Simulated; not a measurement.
# Si4Ce4Ir4, PBE: a self-consistent calculation at fixed positions

Program: an electronic-structure code (development build), plane waves with its own PAW datasets. The cell is strained, with displaced atoms. It was generated, and needn't be a real material.

## Input

Lengths are in Å, energies in eV and positions fractional. Keys for the starting density, mixing and convergence are left out.

```yaml
crystal:
  lattice:
    - [6.236319, 0.052608, -0.045074]
    - [0.052608, 6.239966, -0.030108]
    - [-0.045074, -0.030108, 6.136483]
  atoms:
    - { symbol: Si, position: [0.917205, 0.923541, 0.921201] }
    - { symbol: Si, position: [0.591052, 0.092985, 0.429688] }
    - { symbol: Si, position: [0.406501, 0.600931, 0.116498] }
    - { symbol: Si, position: [0.074853, 0.406659, 0.595095] }
    - { symbol: Ce, position: [0.614526, 0.615973, 0.615695] }
    - { symbol: Ce, position: [0.886609, 0.38673, 0.125156] }
    - { symbol: Ce, position: [0.090815, 0.881526, 0.382282] }
    - { symbol: Ce, position: [0.379638, 0.123847, 0.894769] }
    - { symbol: Ir, position: [0.324874, 0.3262, 0.329774] }
    - { symbol: Ir, position: [0.171841, 0.674873, 0.834844] }
    - { symbol: Ir, position: [0.832142, 0.162701, 0.696198] }
    - { symbol: Ir, position: [0.690161, 0.839098, 0.169259] }
kpoints:
  mp_grid: { grid: [3, 3, 3], shift: [0.0, 0.5, 0.5] }
magnetization:
  spin_polarized: false
scf:
  occupations: { method: fermi_dirac }
  lower_state_search: "off"
hamiltonian:
  pseudopotentials: { kind: paw }
  xc: pbe
basis:
  ecutwfc: 420
```

## Result

- Free energy: -76596.6959 eV per cell, -6383.0580 eV per atom (its zero depends on the PAW datasets)
- Energy extrapolated to zero smearing: -76596.2859 eV per cell
- Valence electrons: 132
- k-points at the start of the run: 14
- Spin: not polarised

Electrons near each atom are the smooth valence density's integral over a sphere (radii in Å: Si 1.40, Ce 1.40, Ir 1.40). The spheres may overlap, only waves up to 11 Å⁻¹ are summed, and the values aren't ionic charges.

| Atom | Electrons |
|---|---|
| Si 1 | 4.71 |
| Si 2 | 4.12 |
| Si 3 | 4.09 |
| Si 4 | 4.10 |
| Ce 5 | 9.32 |
| Ce 6 | 9.37 |
| Ce 7 | 9.39 |
| Ce 8 | 9.34 |
| Ir 9 | 16.40 |
| Ir 10 | 16.34 |
| Ir 11 | 16.56 |
| Ir 12 | 16.44 |

Long-wave Fourier components of the smooth valence density, as its integral over the cell times exp(-iG·r), in electrons:

| h k l | d, Å | Re | Im |
|---|---|---|---|
| 0 1 0 | 6.239 | 1.79 | -0.30 |
| 1 0 0 | 6.235 | 3.58 | 1.30 |
| 0 0 1 | 6.136 | 2.49 | -0.34 |
| 1 1 0 | 4.448 | 0.12 | 14.8 |
| 1 0 -1 | 4.405 | 1.22 | -9.53 |
| 0 1 -1 | 4.396 | 1.13 | 9.19 |
| 1 -1 0 | 4.374 | 2.72 | 11.6 |
| 0 1 1 | 4.354 | 2.02 | 10.6 |
| 1 0 1 | 4.342 | 1.12 | 10.3 |
| 1 1 -1 | 3.631 | -11.0 | -24.2 |
| 1 1 1 | 3.572 | -6.84 | 25.6 |
| 1 -1 -1 | 3.567 | -10.7 | 24.5 |
| 1 -1 1 | 3.556 | -13.2 | -23.3 |
| 0 2 0 | 3.119 | -17.6 | -0.02 |

This state isn't known to be the ground state.
